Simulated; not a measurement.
# As2C6N6, a composed functional: a self-consistent calculation at fixed positions

Program: an electronic-structure code (development build), plane waves with its own PAW datasets. The cell is disordered. It was generated, and needn't be a real material.

## Input

Lengths are in Å, energies in eV and positions fractional. Keys for the starting density, mixing and convergence are left out.

```yaml
crystal:
  lattice:
    - [6.507018, 0.951592, -0.403792]
    - [-0.427778, 5.813218, 0.150875]
    - [1.310087, 0.643359, 7.392883]
  atoms:
    - { symbol: As, position: [0.12042, 0.989203, 0.115982] }
    - { symbol: As, position: [0.35481, 0.825125, 0.720961] }
    - { symbol: C, position: [0.617093, 0.657582, 0.39727] }
    - { symbol: C, position: [0.57947, 0.981494, 0.125882] }
    - { symbol: "N", position: [0.307061, 0.479138, 0.038601] }
    - { symbol: "N", position: [0.398927, 0.292756, 0.343375] }
    - { symbol: C, position: [0.060628, 0.11563, 0.498819] }
    - { symbol: C, position: [0.891367, 0.718572, 0.619056] }
    - { symbol: "N", position: [0.773982, 0.330719, 0.201269] }
    - { symbol: "N", position: [0.055698, 0.532393, 0.326913] }
    - { symbol: "N", position: [0.84536, 0.683259, 0.971322] }
    - { symbol: "N", position: [0.663963, 0.154089, 0.557294] }
    - { symbol: C, position: [0.283649, 0.336142, 0.689021] }
    - { symbol: C, position: [0.725076, 0.29354, 0.865321] }
kpoints:
  mp_grid: { grid: [3, 3, 3], shift: [0.5, 0.5, 0.0] }
magnetization:
  spin_polarized: false
scf:
  occupations: { method: fermi_dirac }
  lower_state_search: "off"
hamiltonian:
  pseudopotentials: { kind: paw }
  xc: { exchange: r2scan, correlation: pbe }
basis:
  ecutwfc: 500
```

## Result

- Free energy: -13468.0260 eV per cell, -962.0019 eV per atom (its zero depends on the PAW datasets)
- Energy extrapolated to zero smearing: -13467.7964 eV per cell
- Valence electrons: 84
- k-points at the start of the run: 14
- Spin: not polarised

Electrons near each atom are the smooth valence density's integral over a sphere (radii in Å: As 1.40, C 1.06, N 1.02). The spheres may overlap, only waves up to 11 Å⁻¹ are summed, and the values aren't ionic charges.

| Atom | Electrons |
|---|---|
| As 1 | 13.19 |
| As 2 | 13.25 |
| C 3 | 2.75 |
| C 4 | 2.79 |
| N 5 | 4.05 |
| N 6 | 4.03 |
| C 7 | 2.81 |
| C 8 | 2.78 |
| N 9 | 4.03 |
| N 10 | 4.03 |
| N 11 | 4.05 |
| N 12 | 4.06 |
| C 13 | 2.79 |
| C 14 | 2.74 |

Long-wave Fourier components of the smooth valence density, as its integral over the cell times exp(-iG·r), in electrons:

| h k l | d, Å | Re | Im |
|---|---|---|---|
| 0 0 1 | 7.447 | 3.68 | -3.07 |
| 1 0 0 | 6.527 | 0.48 | -11.2 |
| 0 1 0 | 5.793 | 8.19 | 3.25 |
| 1 0 1 | 5.223 | 9.86 | -13.8 |
| 0 1 1 | 4.786 | -7.91 | 4.78 |
| 1 0 -1 | 4.644 | 3.29 | 7.85 |
| 1 1 0 | 4.464 | 7.89 | -7.46 |
| 0 1 -1 | 4.385 | 14.8 | 1.20 |
| 1 -1 0 | 4.212 | -3.65 | -8.76 |
| 1 1 1 | 4.111 | 9.81 | -2.54 |
| 0 0 2 | 3.724 | -4.74 | -15.4 |
| 1 -1 1 | 3.683 | -1.11 | -17.3 |
| 1 -1 -1 | 3.650 | 10.4 | 5.95 |
| 1 1 -1 | 3.598 | 1.70 | -3.40 |

This state isn't known to be the ground state.
